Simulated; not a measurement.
# O2Cu2Rb2, a composed functional: a self-consistent calculation at fixed positions

Program: an electronic-structure code (development build), plane waves with its own PAW datasets. The cell is a known structure type with other elements put in, at an estimated volume. It was generated, and needn't be a real material.

## Input

Lengths are in Å, energies in eV and positions fractional. Keys for the starting density, mixing and convergence are left out.

```yaml
crystal:
  lattice:
    - [5.78461784, 0.0, 0.0]
    - [2.89230892, -5.01974228, 0.0]
    - [0.0, 0.0, -4.98738157]
  atoms:
    - { symbol: O, position: [0.8739, 0.2522, 0.75] }
    - { symbol: O, position: [0.1261, 0.7478, 0.25] }
    - { symbol: Cu, position: [0.0, 0.0, 0.0], spin: 1.0 }
    - { symbol: Cu, position: [0.0, 0.0, 0.5], spin: 1.0 }
    - { symbol: Rb, position: [0.3285, 0.343, 0.75] }
    - { symbol: Rb, position: [0.6715, 0.657, 0.25] }
kpoints:
  mp_grid: { grid: [2, 2, 2], shift: [0, 0, 0] }
magnetization:
  spin_polarized: true
scf:
  occupations: { method: cold, width: 0.1185 }
hamiltonian:
  pseudopotentials: { kind: paw }
  xc:
    exchange: pbe
    correlation: pbe
    exx: { coeff: 0.427, omega: 0.25 }
basis:
  ecutwfc: 420
```

## Result

The hybrid ran on the mesh above. Its free energy and density were then corrected to a 4×4×4 mesh, by adding the change that a PBE run showed between the two meshes.

- Free energy: -20925.0620 eV per cell, -3487.5103 eV per atom (its zero depends on the PAW datasets)
- Valence electrons: 68
- k-points at the start of the run: 6
- Spin: collinear, with every site's spin moment under 0.01 μB

Electrons near each atom are the smooth valence density's integral over a sphere (radii in Å: O 0.95, Cu 1.40, Rb 1.40). The spheres may overlap, only waves up to 11 Å⁻¹ are summed, and the values aren't ionic charges.

| Atom | Electrons |
|---|---|
| O 1 | 5.76 |
| O 2 | 5.76 |
| Cu 3 | 19.49 |
| Cu 4 | 19.49 |
| Rb 5 | 7.47 |
| Rb 6 | 7.47 |

Long-wave Fourier components of the smooth valence density, as the integral over the cell of the density times exp(-iG·r), in electrons:

| h k l | d, Å | Re | Im |
|---|---|---|---|
| 0 1 0 | 5.020 | 26.7 | 0.00 |
| 1 0 0 | 5.012 | 36.1 | 0.00 |
| 1 1 0 | 5.012 | 36.1 | 0.00 |
| 0 1 1 | 3.538 | 18.5 | 0.00 |
| 0 1 -1 | 3.538 | -18.5 | 0.00 |
| 1 0 1 | 3.535 | 1.69 | 0.00 |
| 1 0 -1 | 3.535 | -1.69 | 0.00 |
| 1 1 1 | 3.535 | -1.69 | 0.00 |
| 1 1 -1 | 3.535 | 1.69 | 0.00 |
| 1 2 0 | 2.897 | 30.2 | 0.00 |
| 1 -1 0 | 2.897 | 30.2 | 0.00 |
| 2 1 0 | 2.892 | 45.4 | 0.00 |
| 0 2 0 | 2.510 | 16.3 | 0.00 |
| 2 0 0 | 2.506 | 22.9 | 0.00 |

This state isn't known to be the ground state.
